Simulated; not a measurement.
# Ni2Y2In4, PBE: a self-consistent calculation at fixed positions

Program: an electronic-structure code (development build), plane waves with its own PAW datasets. The cell is strained, with displaced atoms. It was generated, and needn't be a real material.

## Input

Lengths are in Å, energies in eV and positions fractional. Keys for the starting density, mixing and convergence are left out.

```yaml
crystal:
  lattice:
    - [4.229835, 0.013026, -0.049536]
    - [2.09919, -5.136756, -0.025337]
    - [0.0838, -0.000798, -7.108623]
  atoms:
    - { symbol: Ni, position: [0.785142, 0.412217, 0.786363] }
    - { symbol: Ni, position: [0.262737, 0.582512, 0.27707] }
    - { symbol: "Y", position: [0.029561, 0.869356, 0.712375] }
    - { symbol: "Y", position: [0.935988, 0.171702, 0.295993] }
    - { symbol: In, position: [0.375001, 0.28023, 0.939638] }
    - { symbol: In, position: [0.666482, 0.691739, 0.469959] }
    - { symbol: In, position: [0.683807, 0.651419, 0.062877] }
    - { symbol: In, position: [0.345628, 0.292599, 0.546609] }
kpoints:
  mp_grid: { grid: [5, 4, 3], shift: [0.5, 0.0, 0.0] }
magnetization:
  spin_polarized: false
scf:
  occupations: { method: fermi_dirac, width: 0.013 }
  lower_state_search: "off"
hamiltonian:
  pseudopotentials: { kind: paw }
  xc: pbe
basis:
  ecutwfc: 420
```

## Result

- Free energy: -41768.9446 eV per cell, -5221.1181 eV per atom (its zero depends on the PAW datasets)
- Energy extrapolated to zero smearing: -41768.9433 eV per cell
- Valence electrons: 110
- k-points at the start of the run: 31
- Spin: not polarised

Electrons near each atom are the smooth valence density's integral over a sphere (radii in Å: Ni 1.38, Y 1.40, In 1.40). The spheres may overlap, only waves up to 11 Å⁻¹ are summed, and the values aren't ionic charges.

| Atom | Electrons |
|---|---|
| Ni 1 | 17.98 |
| Ni 2 | 17.90 |
| Y 3 | 8.97 |
| Y 4 | 9.02 |
| In 5 | 11.71 |
| In 6 | 11.87 |
| In 7 | 11.76 |
| In 8 | 11.86 |

Long-wave Fourier components of the smooth valence density, as its integral over the cell times exp(-iG·r), in electrons:

| h k l | d, Å | Re | Im |
|---|---|---|---|
| 0 0 1 | 7.107 | -4.92 | 0.92 |
| 0 1 0 | 5.143 | -33.2 | -3.80 |
| 0 1 1 | 4.167 | 11.3 | -0.74 |
| 0 1 -1 | 4.166 | -19.0 | -7.37 |
| 1 0 0 | 3.920 | -5.05 | 3.42 |
| 1 1 0 | 3.903 | 2.65 | -2.48 |
| 0 0 2 | 3.554 | -10.2 | 10.2 |
| 1 0 1 | 3.464 | -18.3 | 9.59 |
| 1 1 1 | 3.453 | 8.84 | -8.82 |
| 1 0 -1 | 3.401 | 14.2 | 3.09 |
| 1 1 -1 | 3.390 | -10.4 | -0.90 |
| 0 1 2 | 2.924 | 16.1 | -7.16 |
| 0 1 -2 | 2.923 | 0.34 | 7.04 |
| 1 -1 0 | 2.671 | 13.8 | -3.22 |

This state isn't known to be the ground state.
